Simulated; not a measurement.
# Rb4S5IGe2, r2SCAN: a self-consistent calculation at fixed positions

Program: an electronic-structure code (development build), plane waves with its own PAW datasets. The cell is a crystal's, with a point defect. It was generated, and needn't be a real material.

## Input

Lengths are in Å, energies in eV and positions fractional. Keys for the starting density, mixing and convergence are left out.

```yaml
crystal:
  lattice:
    - [0.066456, 6.857748, -0.05841]
    - [6.864328, -3.364193, -0.102578]
    - [-1.102429, 3.484208, -8.251126]
  atoms:
    - { symbol: Rb, position: [0.779226, 0.417011, 0.820181] }
    - { symbol: Rb, position: [0.186394, 0.563855, 0.176835] }
    - { symbol: S, position: [0.123541, 0.819387, 0.587734] }
    - { symbol: I, position: [0.889508, 0.188137, 0.421601] }
    - { symbol: Ge, position: [0.110037, 0.040661, 0.801881] }
    - { symbol: Ge, position: [0.873148, 0.955987, 0.176386] }
    - { symbol: S, position: [0.283929, 0.996741, 0.99726] }
    - { symbol: S, position: [0.725367, 0.003939, 0.017952] }
    - { symbol: Rb, position: [0.565918, 0.801595, 0.633966] }
    - { symbol: Rb, position: [0.403414, 0.19821, 0.385438] }
    - { symbol: S, position: [0.295782, 0.369341, 0.787397] }
    - { symbol: S, position: [0.697787, 0.617327, 0.214138] }
kpoints:
  mp_grid: { grid: [3, 3, 3], shift: [0.0, 0.5, 0.5] }
magnetization:
  spin_polarized: false
scf:
  occupations: { method: gaussian, width: 0.2349 }
  lower_state_search: "off"
hamiltonian:
  pseudopotentials: { kind: paw }
  xc: r2scan
total_charge: -2
basis:
  ecutwfc: 500
```

## Result

- Free energy: -33773.8165 eV per cell, -2814.4847 eV per atom (its zero depends on the PAW datasets)
- Energy extrapolated to zero smearing: -33773.7670 eV per cell
- Valence electrons: 113
- k-points at the start of the run: 14
- Spin: not polarised

Electrons near each atom are the smooth valence density's integral over a sphere (radii in Å: Rb 1.40, S 1.32, I 1.40, Ge 1.40). The spheres may overlap, only waves up to 11 Å⁻¹ are summed, and the values aren't ionic charges.

| Atom | Electrons |
|---|---|
| Rb 1 | 7.50 |
| Rb 2 | 7.49 |
| S 3 | 5.41 |
| I 4 | 15.33 |
| Ge 5 | 13.08 |
| Ge 6 | 13.21 |
| S 7 | 5.26 |
| S 8 | 5.40 |
| Rb 9 | 7.49 |
| Rb 10 | 7.51 |
| S 11 | 5.37 |
| S 12 | 5.33 |

Long-wave Fourier components of the smooth valence density, as its integral over the cell times exp(-iG·r), in electrons:

| h k l | d, Å | Re | Im |
|---|---|---|---|
| 0 0 1 | 8.241 | 0.80 | -3.67 |
| 0 1 0 | 6.850 | 27.0 | -10.1 |
| 1 0 0 | 5.865 | 19.9 | 5.98 |
| 1 -1 1 | 5.832 | 22.7 | -4.98 |
| 1 0 1 | 5.717 | 16.7 | -6.74 |
| 0 1 -1 | 5.603 | 1.82 | 9.09 |
| 1 -1 0 | 5.585 | 15.6 | 9.54 |
| 0 1 1 | 4.986 | 2.73 | 7.74 |
| 1 -1 2 | 4.219 | -9.07 | 2.61 |
| 1 0 -1 | 4.189 | -12.2 | 1.03 |
| 0 0 2 | 4.121 | -13.0 | 3.91 |
| 1 0 2 | 4.030 | -3.18 | 7.07 |
| 1 -1 -1 | 3.947 | -6.33 | -7.84 |
| 1 1 0 | 3.815 | 15.0 | -4.30 |

This state isn't known to be the ground state.
